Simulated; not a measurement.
# Sr2CuO6Mo, a composed functional: a self-consistent calculation at fixed positions

Program: an electronic-structure code (development build), plane waves with its own PAW datasets. The cell is a known structure type with other elements put in, at an estimated volume. It was generated, and needn't be a real material.

## Input

Lengths are in Å, energies in eV and positions fractional. Keys for the starting density, mixing and convergence are left out.

```yaml
crystal:
  lattice:
    - [0.0, 5.417012, 0.0]
    - [5.417012, 0.0, 0.0]
    - [2.708506, 2.708506, -4.198459]
  atoms:
    - { symbol: Sr, position: [0.75, 0.25, 0.5] }
    - { symbol: Sr, position: [0.25, 0.75, 0.5] }
    - { symbol: Cu, position: [0.0, 0.0, 0.0] }
    - { symbol: O, position: [0.276, 0.276, 0.448] }
    - { symbol: O, position: [0.724, 0.724, 0.552] }
    - { symbol: Mo, position: [0.5, 0.5, 0.0] }
    - { symbol: O, position: [0.213, 0.289, 0.0] }
    - { symbol: O, position: [0.289, 0.787, 0.0] }
    - { symbol: O, position: [0.787, 0.711, 0.0] }
    - { symbol: O, position: [0.711, 0.213, 0.0] }
kpoints:
  mp_grid: { grid: [2, 2, 3], shift: [0, 0, 0] }
magnetization:
  spin_polarized: false
scf:
  occupations: { method: fermi_dirac, width: 0.0352 }
hamiltonian:
  pseudopotentials: { kind: paw }
  xc: { exchange: pbe, correlation: pbe, exx: { coeff: 0.077 } }
total_charge: 1
basis:
  ecutwfc: 420
```

## Result

The hybrid ran on the mesh above. Its free energy and density were then corrected to a 4×4×4 mesh, by adding the change that a PBE run showed between the two meshes.

- Free energy: -22091.9359 eV per cell, -2209.1936 eV per atom (its zero depends on the PAW datasets)
- Valence electrons: 88
- k-points at the start of the run: 8
- Spin: not polarised

Electrons near each atom are the smooth valence density's integral over a sphere (radii in Å: Sr 1.40, Cu 1.40, O 0.95, Mo 1.40). The spheres may overlap, only waves up to 11 Å⁻¹ are summed, and the values aren't ionic charges.

| Atom | Electrons |
|---|---|
| Sr 1 | 7.96 |
| Sr 2 | 7.96 |
| Cu 3 | 18.95 |
| O 4 | 5.69 |
| O 5 | 5.69 |
| Mo 6 | 13.70 |
| O 7 | 5.67 |
| O 8 | 5.67 |
| O 9 | 5.67 |
| O 10 | 5.67 |

Long-wave Fourier components of the smooth valence density, as its integral over the cell times exp(-iG·r), in electrons:

| h k l | d, Å | Re | Im |
|---|---|---|---|
| 0 1 0 | 4.552 | 4.42 | 0.00 |
| 0 1 1 | 4.552 | 4.42 | 0.00 |
| 1 0 0 | 4.552 | 4.42 | 0.00 |
| 1 0 1 | 4.552 | 4.42 | 0.00 |
| 0 0 1 | 4.199 | 24.1 | 0.00 |
| 1 1 1 | 3.830 | 22.0 | 0.00 |
| 1 -1 0 | 3.830 | 22.0 | 0.00 |
| 1 1 0 | 2.830 | 20.4 | 0.00 |
| 1 1 2 | 2.830 | 20.4 | 0.00 |
| 1 -1 1 | 2.830 | 20.4 | 0.00 |
| 1 -1 -1 | 2.830 | 20.4 | 0.00 |
| 0 2 1 | 2.708 | 22.1 | 0.00 |
| 2 0 1 | 2.708 | 22.1 | 0.00 |
| 0 1 2 | 2.487 | 10.7 | 0.00 |

This state isn't known to be the ground state.
